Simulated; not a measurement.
# Rh3LaB, a composed functional: a self-consistent calculation at fixed positions

Program: an electronic-structure code (development build), plane waves with its own PAW datasets. The cell is strained, with displaced atoms. It was generated, and needn't be a real material.

## Input

Lengths are in Å, energies in eV and positions fractional. Keys for the starting density, mixing and convergence are left out.

```yaml
crystal:
  lattice:
    - [4.219308, -0.000167, 0.069691]
    - [-0.000167, 4.211923, 0.128905]
    - [0.069691, 0.128905, 4.12432]
  atoms:
    - { symbol: Rh, position: [0.014959, 0.515731, 0.499217] }
    - { symbol: Rh, position: [0.503025, 0.989036, 0.533557] }
    - { symbol: Rh, position: [0.538201, 0.526739, 0.996422] }
    - { symbol: La, position: [0.000192, 0.992851, 0.973371] }
    - { symbol: B, position: [0.491949, 0.508879, 0.537148] }
kpoints:
  mp_grid: { grid: [3, 3, 3], shift: [0, 0, 0] }
magnetization:
  spin_polarized: false
scf:
  occupations: { method: fermi_dirac, width: 0.0769 }
hamiltonian:
  pseudopotentials: { kind: paw }
  xc: { exchange: pbe, correlation: pbe, exx: { coeff: 0.202 } }
basis:
  ecutwfc: 420
```

## Result

The hybrid ran on the mesh above. Its free energy and density were then corrected to a 4×4×5 mesh, by adding the change that a PBE run showed between the two meshes.

- Free energy: -25623.8931 eV per cell, -5124.7786 eV per atom (its zero depends on the PAW datasets)
- Valence electrons: 65
- k-points at the start of the run: 14
- Spin: not polarised

Electrons near each atom are the smooth valence density's integral over a sphere (radii in Å: Rh 1.40, La 1.40, B 1.15). The spheres may overlap, only waves up to 11 Å⁻¹ are summed, and the values aren't ionic charges.

| Atom | Electrons |
|---|---|
| Rh 1 | 16.61 |
| Rh 2 | 16.64 |
| Rh 3 | 16.70 |
| La 4 | 8.46 |
| B 5 | 3.52 |

Long-wave Fourier components of the smooth valence density, as its integral over the cell times exp(-iG·r), in electrons:

| h k l | d, Å | Re | Im |
|---|---|---|---|
| 1 0 0 | 4.218 | -8.63 | 2.06 |
| 0 1 0 | 4.206 | -8.75 | 4.89 |
| 0 0 1 | 4.117 | -8.66 | 4.53 |
| 0 1 1 | 3.037 | -5.40 | 2.53 |
| 1 0 1 | 2.996 | -5.48 | 1.24 |
| 1 -1 0 | 2.981 | -5.44 | 0.11 |
| 1 1 0 | 2.976 | -6.12 | -2.55 |
| 1 0 -1 | 2.898 | -5.33 | 5.52 |
| 0 1 -1 | 2.855 | -4.95 | -2.17 |
| 1 1 1 | 2.493 | 27.7 | -5.66 |
| 1 -1 -1 | 2.438 | 27.7 | -0.66 |
| 1 -1 1 | 2.391 | 26.8 | -2.46 |
| 1 1 -1 | 2.338 | 25.1 | -3.44 |
| 2 0 0 | 2.109 | 22.9 | -4.88 |

This state isn't known to be the ground state.
